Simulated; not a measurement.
# Zn2CuAs2O8, r2SCAN: a self-consistent calculation at fixed positions

Program: an electronic-structure code (development build), plane waves with its own PAW datasets. The cell is strained, with displaced atoms. It was generated, and needn't be a real material.

## Input

Lengths are in Å, energies in eV and positions fractional. Keys for the starting density, mixing and convergence are left out.

```yaml
crystal:
  lattice:
    - [5.194192, 0.000603, -0.020484]
    - [0.481296, 6.846321, 0.004299]
    - [-2.088331, -1.787693, 4.672461]
  atoms:
    - { symbol: Zn, position: [0.226309, 0.180031, 0.741965] }
    - { symbol: Zn, position: [0.78093, 0.801486, 0.252888] }
    - { symbol: Cu, position: [0.486954, 0.487236, 0.475937] }
    - { symbol: As, position: [0.894347, 0.28396, 0.151022] }
    - { symbol: As, position: [0.159641, 0.738478, 0.849592] }
    - { symbol: O, position: [0.195305, 0.342999, 0.129011] }
    - { symbol: O, position: [0.790122, 0.658085, 0.847794] }
    - { symbol: O, position: [0.892787, 0.123478, 0.331429] }
    - { symbol: O, position: [0.127683, 0.874453, 0.659951] }
    - { symbol: O, position: [0.665272, 0.169326, 0.758549] }
    - { symbol: O, position: [0.346271, 0.843134, 0.235975] }
    - { symbol: O, position: [0.728784, 0.522669, 0.272369] }
    - { symbol: O, position: [0.271689, 0.474633, 0.72946] }
kpoints:
  mp_grid: { grid: [4, 3, 4], shift: [0.0, 0.5, 0.5] }
magnetization:
  spin_polarized: false
scf:
  occupations: { method: fermi_dirac, width: 0.0223 }
  lower_state_search: "off"
hamiltonian:
  pseudopotentials: { kind: paw }
  xc: r2scan
basis:
  ecutwfc: 500
```

## Result

- Free energy: -27553.8342 eV per cell, -2119.5257 eV per atom (its zero depends on the PAW datasets)
- Energy extrapolated to zero smearing: -27553.8308 eV per cell
- Valence electrons: 121
- k-points at the start of the run: 24
- Spin: not polarised

Electrons near each atom are the smooth valence density's integral over a sphere (radii in Å: Zn 1.40, Cu 1.40, As 1.40, O 0.95). The spheres may overlap, only waves up to 11 Å⁻¹ are summed, and the values aren't ionic charges.

| Atom | Electrons |
|---|---|
| Zn 1 | 11.24 |
| Zn 2 | 11.23 |
| Cu 3 | 18.72 |
| As 4 | 15.77 |
| As 5 | 15.80 |
| O 6 | 5.83 |
| O 7 | 5.59 |
| O 8 | 5.76 |
| O 9 | 5.94 |
| O 10 | 5.56 |
| O 11 | 5.59 |
| O 12 | 5.72 |
| O 13 | 5.69 |

Long-wave Fourier components of the smooth valence density, as its integral over the cell times exp(-iG·r), in electrons:

| h k l | d, Å | Re | Im |
|---|---|---|---|
| 0 1 0 | 6.395 | -16.8 | -0.94 |
| 1 0 0 | 4.771 | 6.64 | -4.21 |
| 0 0 1 | 4.666 | -2.39 | -2.12 |
| 0 1 -1 | 4.639 | 11.9 | -2.86 |
| 1 0 -1 | 4.271 | -9.53 | 0.62 |
| 1 1 -1 | 4.065 | 3.12 | -5.73 |
| 1 -1 0 | 3.977 | 15.3 | 0.63 |
| 1 1 0 | 3.687 | 17.9 | -2.63 |
| 0 1 1 | 3.256 | 4.91 | 4.81 |
| 0 2 -1 | 3.229 | -50.1 | 2.41 |
| 0 2 0 | 3.198 | -16.0 | 4.14 |
| 1 -1 -1 | 3.194 | -40.0 | 5.30 |
| 1 2 -1 | 2.947 | 18.0 | 2.03 |
| 1 -1 1 | 2.884 | -4.83 | -1.45 |

This state isn't known to be the ground state.
